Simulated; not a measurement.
# Se4TiZr, HSE06: a self-consistent calculation at fixed positions

Program: an electronic-structure code (development build), plane waves with its own PAW datasets. The cell is strained, with displaced atoms. It was generated, and needn't be a real material.

## Input

Lengths are in Å, energies in eV and positions fractional. Keys for the starting density, mixing and convergence are left out.

```yaml
crystal:
  lattice:
    - [6.269439, 0.003942, -0.003403]
    - [0.002371, 3.762537, 0.00483]
    - [-0.003459, 0.008161, 6.367857]
  atoms:
    - { symbol: Se, position: [0.223572, 0.986719, 0.337076], spin: 0.0 }
    - { symbol: Se, position: [0.76822, 0.003979, 0.664145], spin: 0.0 }
    - { symbol: Ti, position: [0.979133, 0.97275, 0.99978], spin: 1.0 }
    - { symbol: Se, position: [0.219467, 0.436721, 0.838305], spin: 0.0 }
    - { symbol: Se, position: [0.758163, 0.501091, 0.130364], spin: 0.0 }
    - { symbol: Zr, position: [0.99793, 0.445596, 0.507103], spin: 0.0 }
kpoints:
  mp_grid: { grid: [2, 3, 2], shift: [0, 0, 0] }
magnetization:
  spin_polarized: true
scf:
  occupations: { method: fermi_dirac, width: 0.0592 }
hamiltonian:
  pseudopotentials: { kind: paw }
  xc: hse06
basis:
  ecutwfc: 420
```

## Result

The hybrid ran on the mesh above. Its free energy and density were then corrected to a 3×5×3 mesh, by adding the change that a PBE run showed between the two meshes.

- Free energy: -28574.7146 eV per cell, -4762.4524 eV per atom (its zero depends on the PAW datasets)
- Valence electrons: 88
- k-points at the start of the run: 8
- Spin: collinear, with every site's spin moment under 0.01 μB

Electrons near each atom are the smooth valence density's integral over a sphere (radii in Å: Se 1.40, Ti 1.40, Zr 1.40). The spheres may overlap, only waves up to 11 Å⁻¹ are summed, and the values aren't ionic charges.

| Atom | Electrons |
|---|---|
| Se 1 | 15.19 |
| Se 2 | 15.26 |
| Ti 3 | 10.86 |
| Se 4 | 15.15 |
| Se 5 | 15.14 |
| Zr 6 | 10.14 |

Long-wave Fourier components of the smooth valence density, as its integral over the cell times exp(-iG·r), in electrons:

| h k l | d, Å | Re | Im |
|---|---|---|---|
| 0 0 1 | 6.368 | 3.07 | 2.26 |
| 1 0 0 | 6.269 | 27.6 | 1.79 |
| 1 0 -1 | 4.470 | 2.41 | 1.84 |
| 1 0 1 | 4.465 | -1.12 | 4.81 |
| 0 1 0 | 3.763 | 2.28 | -5.05 |
| 0 1 1 | 3.243 | -6.82 | 0.02 |
| 0 1 -1 | 3.236 | -16.8 | 1.62 |
| 1 1 0 | 3.228 | -1.32 | -1.66 |
| 1 -1 0 | 3.224 | 5.40 | 1.59 |
| 0 0 2 | 3.184 | -2.72 | -1.64 |
| 2 0 0 | 3.135 | -29.6 | -2.07 |
| 1 1 1 | 2.881 | -26.9 | -4.39 |
| 1 -1 -1 | 2.880 | 46.8 | -5.79 |
| 1 1 -1 | 2.877 | 38.9 | 7.06 |

This state isn't known to be the ground state.
